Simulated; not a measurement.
# O8Nd3, a composed functional +U: a self-consistent calculation at fixed positions

Program: an electronic-structure code (development build), plane waves with its own PAW datasets. The cell is a known structure type with other elements put in, at an estimated volume. It was generated, and needn't be a real material.

## Input

Lengths are in Å, energies in eV and positions fractional. Keys for the starting density, mixing and convergence are left out.

```yaml
crystal:
  lattice:
    - [-4.321226, 0.0, 0.0]
    - [0.0, -6.172583, 3.563758]
    - [0.0, 6.172583, 3.563758]
  symmetry: { detect: false, time_reversal: true }
  atoms:
    - { symbol: O, position: [0.5, 0.0, 0.0] }
    - { symbol: O, position: [0.0, 0.054, 0.334] }
    - { symbol: O, position: [0.0, 0.334, 0.054] }
    - { symbol: Nd, position: [0.0, 0.0, 0.0], spin: 3.0 }
    - { symbol: O, position: [0.5, 0.682, 0.318] }
    - { symbol: O, position: [0.5, 0.318, 0.682] }
    - { symbol: O, position: [0.0, 0.54, 0.54] }
    - { symbol: Nd, position: [0.0, 0.682, 0.318], spin: 3.0 }
    - { symbol: Nd, position: [0.0, 0.318, 0.682], spin: 3.0 }
    - { symbol: O, position: [0.0, 0.968, 0.662] }
    - { symbol: O, position: [0.0, 0.662, 0.968] }
kpoints:
  mp_grid: { grid: [4, 3, 3], shift: [0.0, 0.0, 0.0] }
magnetization:
  spin_polarized: true
scf:
  occupations: { method: fermi_dirac, width: 0.0115 }
hamiltonian:
  pseudopotentials: { kind: paw }
  xc: { exchange: r2scan, correlation: pbe }
  hubbard:
    sites:
      - { species: Nd, l: f, u_eff: 4.67 }
      - { species: O, l: p, u_eff: 6.88 }
    projectors: all-electron-ortho-atomic
basis:
  ecutwfc: 500
```

## Result

- Free energy: -26561.8191 eV per cell, -2414.7108 eV per atom (its zero depends on the PAW datasets)
- Energy extrapolated to zero smearing: -26561.8191 eV per cell
- Valence electrons: 90
- k-points at the start of the run: 19
- Spin: collinear
- Total spin moment of the cell: about 2.0 μB

Electrons near each atom are the smooth valence density's integral over a sphere (radii in Å: O 0.95, Nd 1.40). The spheres may overlap, only waves up to 11 Å⁻¹ are summed, and the values aren't ionic charges. The spin moments are the program's own, from other spheres that don't overlap.

| Atom | Electrons | Spin moment, μB |
|---|---|---|
| O 1 | 5.76 | -0.37 |
| O 2 | 5.60 | -0.85 |
| O 3 | 5.60 | -0.85 |
| Nd 4 | 11.71 | 2.77 |
| O 5 | 5.66 | -0.68 |
| O 6 | 5.61 | -0.86 |
| O 7 | 5.55 | -0.88 |
| Nd 8 | 11.60 | 2.75 |
| Nd 9 | 11.65 | 2.83 |
| O 10 | 5.60 | -0.87 |
| O 11 | 5.60 | -0.87 |

Long-wave Fourier components of the smooth valence density, as its integral over the cell times exp(-iG·r), in electrons:

| h k l | d, Å | Re | Im |
|---|---|---|---|
| 0 0 1 | 6.173 | 2.65 | 0.51 |
| 0 1 0 | 6.173 | 2.63 | 0.72 |
| 0 1 -1 | 6.173 | -5.35 | -0.05 |
| 1 0 0 | 4.321 | 37.8 | 0.00 |
| 0 1 1 | 3.564 | 28.8 | -1.65 |
| 0 1 -2 | 3.564 | 26.0 | -0.61 |
| 0 2 -1 | 3.564 | 26.1 | 0.61 |
| 1 0 1 | 3.540 | -0.02 | 0.73 |
| 1 0 -1 | 3.540 | 0.01 | -0.71 |
| 1 1 0 | 3.540 | 0.00 | 0.31 |
| 1 -1 0 | 3.540 | 0.01 | -0.29 |
| 1 1 -1 | 3.540 | -1.56 | 0.12 |
| 1 -1 1 | 3.540 | -1.56 | -0.14 |
| 0 0 2 | 3.086 | 4.22 | -3.42 |

This state isn't known to be the ground state. An open f shell has many self-consistent states, and a run often ends in a higher one.
